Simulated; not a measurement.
# Hg2La2Rb2Se6, LDA with spin-orbit coupling: a self-consistent calculation at fixed positions

Program: an electronic-structure code (development build), plane waves with its own PAW datasets. The cell is a known structure type with other elements put in, then strained and with its atoms displaced. It was generated, and needn't be a real material.

## Input

Lengths are in Å, energies in eV and positions fractional. Keys for the starting density, mixing and convergence are left out.

```yaml
crystal:
  lattice:
    - [4.258578, -0.063071, -0.029356]
    - [2.242007, -7.742491, -0.207322]
    - [0.07609, -0.279395, -11.504232]
  atoms:
    - { symbol: Hg, position: [0.474735, 0.074457, 0.748617] }
    - { symbol: Hg, position: [0.545352, 0.904045, 0.262787] }
    - { symbol: La, position: [0.008552, 0.984364, 0.01663] }
    - { symbol: La, position: [0.994109, 0.011701, 0.504798] }
    - { symbol: Rb, position: [0.695878, 0.53086, 0.742399] }
    - { symbol: Rb, position: [0.27134, 0.475838, 0.25868] }
    - { symbol: Se, position: [0.367075, 0.242776, 0.938762] }
    - { symbol: Se, position: [0.630157, 0.745766, 0.447301] }
    - { symbol: Se, position: [0.587961, 0.745436, 0.042715] }
    - { symbol: Se, position: [0.346094, 0.236124, 0.541281] }
    - { symbol: Se, position: [0.113846, 0.87447, 0.739419] }
    - { symbol: Se, position: [0.932174, 0.126714, 0.240061] }
kpoints:
  mp_grid: { grid: [5, 3, 2], shift: [0.0, 0.0, 0.5] }
magnetization:
  noncollinear: true
  spin_orbit: true
scf:
  occupations: { method: fermi_dirac }
hamiltonian:
  pseudopotentials: { kind: paw_fr }
  xc: lda
basis:
  ecutwfc: 420
```

## Result

- Free energy: -77942.7326 eV per cell, -6495.2277 eV per atom (its zero depends on the PAW datasets)
- Energy extrapolated to zero smearing: -77942.7322 eV per cell
- Valence electrons: 176
- k-points at the start of the run: 15
- Spin: spinor wavefunctions, with every site's spin moment under 0.01 μB

Electrons near each atom are the smooth valence density's integral over a sphere (radii in Å: Hg 1.40, La 1.40, Rb 1.40, Se 1.40). The spheres may overlap, only waves up to 11 Å⁻¹ are summed, and the values aren't ionic charges.

| Atom | Electrons |
|---|---|
| Hg 1 | 18.71 |
| Hg 2 | 18.70 |
| La 3 | 8.26 |
| La 4 | 8.28 |
| Rb 5 | 7.44 |
| Rb 6 | 7.44 |
| Se 7 | 15.01 |
| Se 8 | 15.12 |
| Se 9 | 15.06 |
| Se 10 | 15.14 |
| Se 11 | 15.13 |
| Se 12 | 15.07 |

Long-wave Fourier components of the smooth valence density, as its integral over the cell times exp(-iG·r), in electrons:

| h k l | d, Å | Re | Im |
|---|---|---|---|
| 0 0 1 | 11.493 | -2.98 | -0.03 |
| 0 1 0 | 7.702 | 56.8 | 2.64 |
| 0 1 1 | 6.548 | 11.5 | 1.75 |
| 0 1 -1 | 6.258 | -14.1 | -1.46 |
| 0 0 2 | 5.747 | -14.3 | 1.12 |
| 0 1 2 | 4.718 | -19.7 | -3.67 |
| 0 1 -2 | 4.501 | -20.1 | 1.75 |
| 1 1 0 | 4.134 | -28.1 | -9.43 |
| 1 0 0 | 4.073 | -34.5 | -5.65 |
| 1 1 1 | 3.922 | -9.11 | -1.02 |
| 1 1 -1 | 3.859 | 19.2 | 0.32 |
| 0 2 0 | 3.851 | -14.9 | -2.95 |
| 1 0 -1 | 3.840 | -21.9 | 2.44 |
| 1 0 1 | 3.838 | 18.6 | -4.06 |

This state isn't known to be the ground state.
